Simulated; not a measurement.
# Cu2As2Yb2, PBE: a self-consistent calculation at fixed positions

Program: an electronic-structure code (development build), plane waves with its own PAW datasets. The cell is a known structure type with other elements put in, then strained and with its atoms displaced. It was generated, and needn't be a real material.

## Input

Lengths are in Å, energies in eV and positions fractional. Keys for the starting density, mixing and convergence are left out.

```yaml
crystal:
  lattice:
    - [4.186757, 0.026103, 0.03931]
    - [0.026103, 4.134906, 0.017392]
    - [0.061908, 0.02739, 6.587303]
  atoms:
    - { symbol: Cu, position: [0.988569, 0.974323, 0.008656] }
    - { symbol: Cu, position: [0.494393, 0.505716, 0.984341] }
    - { symbol: As, position: [0.512719, 0.979502, 0.630042] }
    - { symbol: As, position: [0.015138, 0.501101, 0.331613] }
    - { symbol: Yb, position: [0.497211, 0.982938, 0.25027] }
    - { symbol: Yb, position: [0.006058, 0.505845, 0.749012] }
kpoints:
  mp_grid: { grid: [4, 4, 3], shift: [0.0, 0.0, 0.5] }
magnetization:
  spin_polarized: false
scf:
  occupations: { method: fermi_dirac }
  lower_state_search: "off"
hamiltonian:
  pseudopotentials: { kind: paw }
  xc: pbe
basis:
  ecutwfc: 420
```

## Result

- Free energy: -50553.4177 eV per cell, -8425.5696 eV per atom (its zero depends on the PAW datasets)
- Energy extrapolated to zero smearing: -50553.3110 eV per cell
- Valence electrons: 116
- k-points at the start of the run: 26
- Spin: not polarised

Electrons near each atom are the smooth valence density's integral over a sphere (radii in Å: Cu 1.40, As 1.40, Yb 1.40). The spheres may overlap, only waves up to 11 Å⁻¹ are summed, and the values aren't ionic charges.

| Atom | Electrons |
|---|---|
| Cu 1 | 18.57 |
| Cu 2 | 18.56 |
| As 3 | 14.06 |
| As 4 | 14.03 |
| Yb 5 | 22.36 |
| Yb 6 | 22.29 |

Long-wave Fourier components of the smooth valence density, as its integral over the cell times exp(-iG·r), in electrons:

| h k l | d, Å | Re | Im |
|---|---|---|---|
| 0 0 1 | 6.586 | 19.4 | -1.16 |
| 1 0 0 | 4.186 | -0.10 | -0.65 |
| 0 1 0 | 4.135 | -0.36 | 7.62 |
| 1 0 1 | 3.563 | 1.03 | 16.3 |
| 0 1 1 | 3.515 | -1.80 | -18.3 |
| 1 0 -1 | 3.503 | 3.18 | -15.2 |
| 0 1 -1 | 3.489 | -2.51 | 22.3 |
| 0 0 2 | 3.293 | -10.9 | -0.34 |
| 1 1 0 | 2.960 | -23.7 | 3.06 |
| 1 -1 0 | 2.924 | -23.0 | 4.12 |
| 1 1 1 | 2.719 | 36.6 | 4.89 |
| 1 1 -1 | 2.681 | 39.8 | 1.18 |
| 1 -1 1 | 2.679 | 38.7 | 0.01 |
| 1 -1 -1 | 2.665 | 37.6 | -3.93 |

This state isn't known to be the ground state.
